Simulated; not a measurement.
# H3ErNi, r2SCAN: a self-consistent calculation at fixed positions

Program: an electronic-structure code (development build), plane waves with its own PAW datasets. The cell is a known structure type with other elements put in, at an estimated volume. It was generated, and needn't be a real material.

## Input

Lengths are in Å, energies in eV and positions fractional. Keys for the starting density, mixing and convergence are left out.

```yaml
crystal:
  lattice:
    - [3.578801, 0.0, 0.0]
    - [0.0, 3.578801, 0.0]
    - [0.0, 0.0, 3.578801]
  atoms:
    - { symbol: H, position: [0.5, 0.0, 0.0] }
    - { symbol: H, position: [0.0, 0.5, 0.0] }
    - { symbol: H, position: [0.0, 0.0, 0.5] }
    - { symbol: Er, position: [0.5, 0.5, 0.5] }
    - { symbol: Ni, position: [0.0, 0.0, 0.0] }
kpoints:
  mp_grid: { grid: [5, 5, 5], shift: [0.5, 0.5, 0.5] }
magnetization:
  spin_polarized: false
scf:
  occupations: { method: gaussian, width: 0.0267 }
  lower_state_search: standard
hamiltonian:
  pseudopotentials: { kind: paw }
  xc: r2scan
basis:
  ecutwfc: 500
```

## Result

- Free energy: -17992.2922 eV per cell, -3598.4584 eV per atom (its zero depends on the PAW datasets)
- Energy extrapolated to zero smearing: -17992.2816 eV per cell
- Valence electrons: 43
- k-points at the start of the run: 63 (the crystal's symmetry wasn't imposed)
- Spin: not polarised

Electrons near each atom are the smooth valence density's integral over a sphere (radii in Å: H 0.66, Er 1.40, Ni 1.38). The spheres may overlap, only waves up to 11 Å⁻¹ are summed, and the values aren't ionic charges.

| Atom | Electrons |
|---|---|
| H 1 | 0.68 |
| H 2 | 0.68 |
| H 3 | 0.68 |
| Er 4 | 20.06 |
| Ni 5 | 17.95 |

Long-wave Fourier components of the smooth valence density, as its integral over the cell times exp(-iG·r), in electrons:

| h k l | d, Å | Re | Im |
|---|---|---|---|
| 0 0 1 | 3.579 | -0.60 | 0.00 |
| 0 1 0 | 3.579 | -0.60 | 0.00 |
| 1 0 0 | 3.579 | -0.60 | 0.00 |
| 0 1 1 | 2.531 | 24.8 | 0.00 |
| 0 1 -1 | 2.531 | 24.8 | 0.00 |
| 1 0 1 | 2.531 | 24.8 | 0.00 |
| 1 0 -1 | 2.531 | 24.8 | 0.00 |
| 1 1 0 | 2.531 | 24.8 | 0.00 |
| 1 -1 0 | 2.531 | 24.8 | 0.00 |
| 1 1 1 | 2.066 | -1.36 | 0.00 |
| 1 1 -1 | 2.066 | -1.36 | 0.00 |
| 1 -1 1 | 2.066 | -1.36 | 0.00 |
| 1 -1 -1 | 2.066 | -1.36 | 0.00 |
| 0 0 2 | 1.789 | 19.5 | 0.00 |

This state isn't known to be the ground state.
